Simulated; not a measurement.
# CsTeAu5S2, B3LYP5: a self-consistent calculation at fixed positions

Program: an electronic-structure code (development build), plane waves with its own PAW datasets. The cell is a known structure type with other elements put in, then strained and with its atoms displaced. It was generated, and needn't be a real material.

## Input

Lengths are in Å, energies in eV and positions fractional. Keys for the starting density, mixing and convergence are left out.

```yaml
crystal:
  lattice:
    - [4.335451, -0.017001, -0.115885]
    - [-0.017001, 4.235446, 0.054149]
    - [-0.302025, 0.141127, 11.035221]
  atoms:
    - { symbol: Cs, position: [0.460612, 0.44851, 0.492546] }
    - { symbol: Te, position: [0.596254, 0.505002, 0.001001] }
    - { symbol: Au, position: [0.057951, 0.055647, 0.013436] }
    - { symbol: Au, position: [0.970985, 0.482484, 0.181602] }
    - { symbol: Au, position: [0.469418, 0.060963, 0.198793] }
    - { symbol: Au, position: [0.0012, 0.564276, 0.812381] }
    - { symbol: Au, position: [0.525438, 0.985483, 0.817827] }
    - { symbol: S, position: [0.984923, 0.976915, 0.335492] }
    - { symbol: S, position: [0.005087, 0.99271, 0.661506] }
kpoints:
  mp_grid: { grid: [3, 3, 1], shift: [0, 0, 0] }
magnetization:
  spin_polarized: false
scf:
  occupations: { method: fermi_dirac }
hamiltonian:
  pseudopotentials: { kind: paw }
  xc: b3lyp5
basis:
  ecutwfc: 420
```

## Result

The hybrid ran on the mesh above. Its free energy and density were then corrected to a 4×4×2 mesh, by adding the change that a BLYP run showed between the two meshes.

- Free energy: -80254.2265 eV per cell, -8917.1363 eV per atom (its zero depends on the PAW datasets)
- Valence electrons: 132
- k-points at the start of the run: 5
- Spin: not polarised

Electrons near each atom are the smooth valence density's integral over a sphere (radii in Å: Cs 1.40, Te 1.40, Au 1.40, S 1.32). The spheres may overlap, only waves up to 11 Å⁻¹ are summed, and the values aren't ionic charges.

| Atom | Electrons |
|---|---|
| Cs 1 | 6.71 |
| Te 2 | 14.22 |
| Au 3 | 17.93 |
| Au 4 | 17.98 |
| Au 5 | 17.88 |
| Au 6 | 17.87 |
| Au 7 | 17.80 |
| S 8 | 5.25 |
| S 9 | 5.25 |

Long-wave Fourier components of the smooth valence density, as its integral over the cell times exp(-iG·r), in electrons:

| h k l | d, Å | Re | Im |
|---|---|---|---|
| 0 0 1 | 11.021 | 47.2 | -2.47 |
| 0 0 2 | 5.510 | -14.7 | -0.79 |
| 1 0 0 | 4.331 | 7.50 | 2.61 |
| 0 1 0 | 4.234 | 5.43 | -5.48 |
| 1 0 -1 | 4.107 | 7.81 | 3.63 |
| 0 1 1 | 3.986 | -11.5 | -2.78 |
| 1 0 1 | 3.959 | 3.17 | 3.57 |
| 0 1 -1 | 3.920 | 14.4 | -3.36 |
| 0 0 3 | 3.674 | -23.0 | -1.66 |
| 1 0 -2 | 3.498 | 0.10 | 4.35 |
| 0 1 2 | 3.399 | -15.4 | -3.53 |
| 1 0 2 | 3.319 | -3.87 | -5.31 |
| 0 1 -2 | 3.317 | 3.47 | -6.45 |
| 1 -1 0 | 3.038 | -16.0 | -14.9 |

This state isn't known to be the ground state.
